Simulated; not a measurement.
# IrCl6, a composed functional: a self-consistent calculation at fixed positions

Program: an electronic-structure code (development build), plane waves with its own PAW datasets. The system is an isolated atom, molecule or cluster in a periodic box.

## Input

Lengths are in Å, energies in eV and positions fractional. Keys for the starting density, mixing and convergence are left out.

```yaml
crystal:
  lattice:
    - [13.90181, 0.0, 0.0]
    - [0.0, 13.90181, 0.0]
    - [0.0, 0.0, 13.90181]
  atoms:
    - { symbol: Ir, position: [0.5, 0.5, 0.5], spin: 1 }
    - { symbol: Cl, position: [0.676220183, 0.5, 0.5] }
    - { symbol: Cl, position: [0.5, 0.676220183, 0.5] }
    - { symbol: Cl, position: [0.323779817, 0.5, 0.5] }
    - { symbol: Cl, position: [0.5, 0.323779817, 0.5] }
    - { symbol: Cl, position: [0.5, 0.5, 0.676220183] }
    - { symbol: Cl, position: [0.5, 0.5, 0.323779817] }
kpoints:
  mp_grid: { grid: [1, 1, 1], shift: [0.0, 0.0, 0.0] }
magnetization:
  spin_polarized: true
scf:
  occupations: { method: gaussian, width: 0.0757 }
hamiltonian:
  pseudopotentials: { kind: paw }
  xc: { exchange: rpbe, correlation: none }
basis:
  ecutwfc: 420
```

## Result

- Free energy: -18214.0378 eV per cell, -2602.0054 eV per atom (its zero depends on the PAW datasets)
- Energy extrapolated to zero smearing: -18214.0377 eV per cell
- Valence electrons: 59
- k-points at the start of the run: 1
- Spin: collinear
- Total spin moment of the cell: about 3.0 μB

Electrons near each atom are the smooth valence density's integral over a sphere (radii in Å: Ir 1.40, Cl 1.28). The spheres may overlap, only waves up to 11 Å⁻¹ are summed, and the values aren't ionic charges. The spin moments are the program's own, from other spheres that don't overlap.

| Atom | Electrons | Spin moment, μB |
|---|---|---|
| Ir 1 | 15.42 | 1.35 |
| Cl 2 | 6.03 | 0.17 |
| Cl 3 | 6.03 | 0.17 |
| Cl 4 | 6.03 | 0.17 |
| Cl 5 | 6.03 | 0.17 |
| Cl 6 | 6.03 | 0.17 |
| Cl 7 | 6.03 | 0.17 |

Long-wave Fourier components of the smooth valence density, as its integral over the cell times exp(-iG·r), in electrons:

| h k l | d, Å | Re | Im |
|---|---|---|---|
| 0 0 1 | 13.902 | -49.5 | 0.00 |
| 0 1 0 | 13.902 | -49.5 | 0.00 |
| 1 0 0 | 13.902 | -49.5 | 0.00 |
| 0 1 1 | 9.830 | 40.6 | 0.00 |
| 0 1 -1 | 9.830 | 40.6 | 0.00 |
| 1 0 1 | 9.830 | 40.6 | 0.00 |
| 1 0 -1 | 9.830 | 40.6 | 0.00 |
| 1 1 0 | 9.830 | 40.6 | 0.00 |
| 1 -1 0 | 9.830 | 40.6 | 0.00 |
| 1 1 1 | 8.026 | -32.4 | 0.00 |
| 1 1 -1 | 8.026 | -32.4 | 0.00 |
| 1 -1 1 | 8.026 | -32.4 | 0.00 |
| 1 -1 -1 | 8.026 | -32.4 | 0.00 |
| 0 0 2 | 6.951 | 31.9 | 0.00 |

This state isn't known to be the ground state.
